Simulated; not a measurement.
# Cd8, a composed functional: a self-consistent calculation at fixed positions

Program: an electronic-structure code (development build), plane waves with its own PAW datasets. The cell is strained, with displaced atoms. It was generated, and needn't be a real material.

## Input

Lengths are in Å, energies in eV and positions fractional. Keys for the starting density, mixing and convergence are left out.

```yaml
crystal:
  lattice:
    - [4.319914, -2.494111, -0.008505]
    - [2.88165, 4.9912, -0.00139]
    - [-0.008675, 0.003495, 5.430469]
  atoms:
    - { symbol: Cd, position: [0.342544, 0.495454, 0.230656] }
    - { symbol: Cd, position: [0.318044, 0.002296, 0.251316] }
    - { symbol: Cd, position: [0.840401, 0.247609, 0.257687] }
    - { symbol: Cd, position: [0.843947, 0.759623, 0.24146] }
    - { symbol: Cd, position: [0.173184, 0.251364, 0.761615] }
    - { symbol: Cd, position: [0.166974, 0.754322, 0.742503] }
    - { symbol: Cd, position: [0.659558, 0.010486, 0.736839] }
    - { symbol: Cd, position: [0.6512, 0.508016, 0.750037] }
kpoints:
  mp_grid: { grid: [4, 3, 4], shift: [0.5, 0.5, 0.0] }
magnetization:
  spin_polarized: false
scf:
  occupations: { method: fermi_dirac }
  lower_state_search: "off"
hamiltonian:
  pseudopotentials: { kind: paw }
  xc: { exchange: r2scan, correlation: pbe }
basis:
  ecutwfc: 500
```

## Result

- Free energy: -66142.3896 eV per cell, -8267.7987 eV per atom (its zero depends on the PAW datasets)
- Energy extrapolated to zero smearing: -66142.3552 eV per cell
- Valence electrons: 160
- k-points at the start of the run: 24
- Spin: not polarised

Electrons near each atom are the smooth valence density's integral over a sphere (radii in Å: Cd 1.40). The spheres may overlap, only waves up to 11 Å⁻¹ are summed, and the values aren't ionic charges.

| Atom | Electrons |
|---|---|
| Cd 1 | 18.85 |
| Cd 2 | 18.87 |
| Cd 3 | 18.86 |
| Cd 4 | 18.85 |
| Cd 5 | 18.87 |
| Cd 6 | 18.85 |
| Cd 7 | 18.85 |
| Cd 8 | 18.85 |

Long-wave Fourier components of the smooth valence density, as its integral over the cell times exp(-iG·r), in electrons:

| h k l | d, Å | Re | Im |
|---|---|---|---|
| 0 1 0 | 5.763 | 1.65 | -1.07 |
| 0 0 1 | 5.430 | 1.08 | 0.05 |
| 1 0 0 | 4.988 | -0.46 | -2.87 |
| 0 1 -1 | 3.953 | -2.84 | 0.83 |
| 0 1 1 | 3.951 | -3.80 | -1.33 |
| 1 -1 0 | 3.772 | 3.95 | -1.21 |
| 1 1 0 | 3.772 | 3.10 | 1.24 |
| 1 0 -1 | 3.680 | -0.50 | 1.64 |
| 1 0 1 | 3.667 | 0.36 | -7.18 |
| 1 1 -1 | 3.102 | -0.74 | 1.90 |
| 1 -1 -1 | 3.101 | 4.67 | 2.51 |
| 1 -1 1 | 3.095 | 3.95 | -1.26 |
| 1 1 1 | 3.094 | -1.54 | -0.78 |
| 0 2 0 | 2.882 | -0.08 | -0.55 |

This state isn't known to be the ground state.
